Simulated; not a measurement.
# As7Ge7, a composed functional: a self-consistent calculation at fixed positions

Program: an electronic-structure code (development build), plane waves with its own PAW datasets. The cell is a slab in vacuum. It was generated, and needn't be a real material.

## Input

Lengths are in Å, energies in eV and positions fractional. Keys for the starting density, mixing and convergence are left out.

```yaml
crystal:
  lattice:
    - [3.843887, 0.0, 0.0]
    - [-0.004161, -3.851029, 0.0]
    - [0.0, 0.0, 30.877429]
  atoms:
    - { symbol: As, position: [0.70708, 0.699921, 0.056386] }
    - { symbol: As, position: [0.234266, 0.192802, 0.157401] }
    - { symbol: As, position: [0.717179, 0.704961, 0.253223] }
    - { symbol: As, position: [0.237843, 0.208269, 0.35221] }
    - { symbol: As, position: [0.754201, 0.732238, 0.446805] }
    - { symbol: As, position: [0.263912, 0.183186, 0.53848] }
    - { symbol: As, position: [0.800026, 0.71025, 0.641241] }
    - { symbol: Ge, position: [0.187702, 0.190244, 0.044182] }
    - { symbol: Ge, position: [0.722916, 0.697157, 0.1359] }
    - { symbol: Ge, position: [0.218205, 0.226921, 0.237447] }
    - { symbol: Ge, position: [0.704023, 0.721298, 0.330895] }
    - { symbol: Ge, position: [0.247115, 0.188604, 0.432558] }
    - { symbol: Ge, position: [0.725398, 0.662232, 0.526754] }
    - { symbol: Ge, position: [0.274067, 0.221817, 0.629602] }
kpoints:
  mp_grid: { grid: [5, 5, 1], shift: [0.5, 0.5, 0.0] }
magnetization:
  spin_polarized: false
scf:
  occupations: { method: fermi_dirac }
  lower_state_search: "off"
hamiltonian:
  pseudopotentials: { kind: paw }
  xc: { exchange: b88, correlation: lyp }
basis:
  ecutwfc: 420
```

## Result

- Free energy: -64200.5982 eV per cell, -4585.7570 eV per atom (its zero depends on the PAW datasets)
- Energy extrapolated to zero smearing: -64200.4868 eV per cell
- Valence electrons: 203
- k-points at the start of the run: 13
- Spin: not polarised

Electrons near each atom are the smooth valence density's integral over a sphere (radii in Å: As 1.40, Ge 1.40). The spheres may overlap, only waves up to 11 Å⁻¹ are summed, and the values aren't ionic charges.

| Atom | Electrons |
|---|---|
| As 1 | 14.06 |
| As 2 | 13.99 |
| As 3 | 14.05 |
| As 4 | 13.98 |
| As 5 | 14.03 |
| As 6 | 13.92 |
| As 7 | 13.83 |
| Ge 8 | 12.60 |
| Ge 9 | 12.75 |
| Ge 10 | 12.77 |
| Ge 11 | 12.80 |
| Ge 12 | 12.82 |
| Ge 13 | 12.80 |
| Ge 14 | 12.67 |

Long-wave Fourier components of the smooth valence density, as its integral over the cell times exp(-iG·r), in electrons:

| h k l | d, Å | Re | Im |
|---|---|---|---|
| 0 0 1 | 30.877 | -44.2 | -67.9 |
| 0 0 2 | 15.439 | 18.3 | -39.8 |
| 0 0 3 | 10.293 | 4.08 | -3.02 |
| 0 0 4 | 7.719 | -11.5 | -14.1 |
| 0 0 5 | 6.176 | 0.54 | -27.4 |
| 0 0 6 | 5.146 | 9.24 | -0.86 |
| 0 0 7 | 4.411 | -18.7 | -8.58 |
| 0 0 8 | 3.860 | 5.37 | -35.3 |
| 0 1 0 | 3.851 | 1.16 | 0.90 |
| 1 0 0 | 3.844 | -2.31 | 0.09 |
| 0 1 1 | 3.821 | -1.03 | 0.02 |
| 0 1 -1 | 3.821 | -1.47 | 3.05 |
| 1 0 1 | 3.814 | 2.43 | 5.75 |
| 1 0 -1 | 3.814 | 3.00 | -1.17 |

This state isn't known to be the ground state.
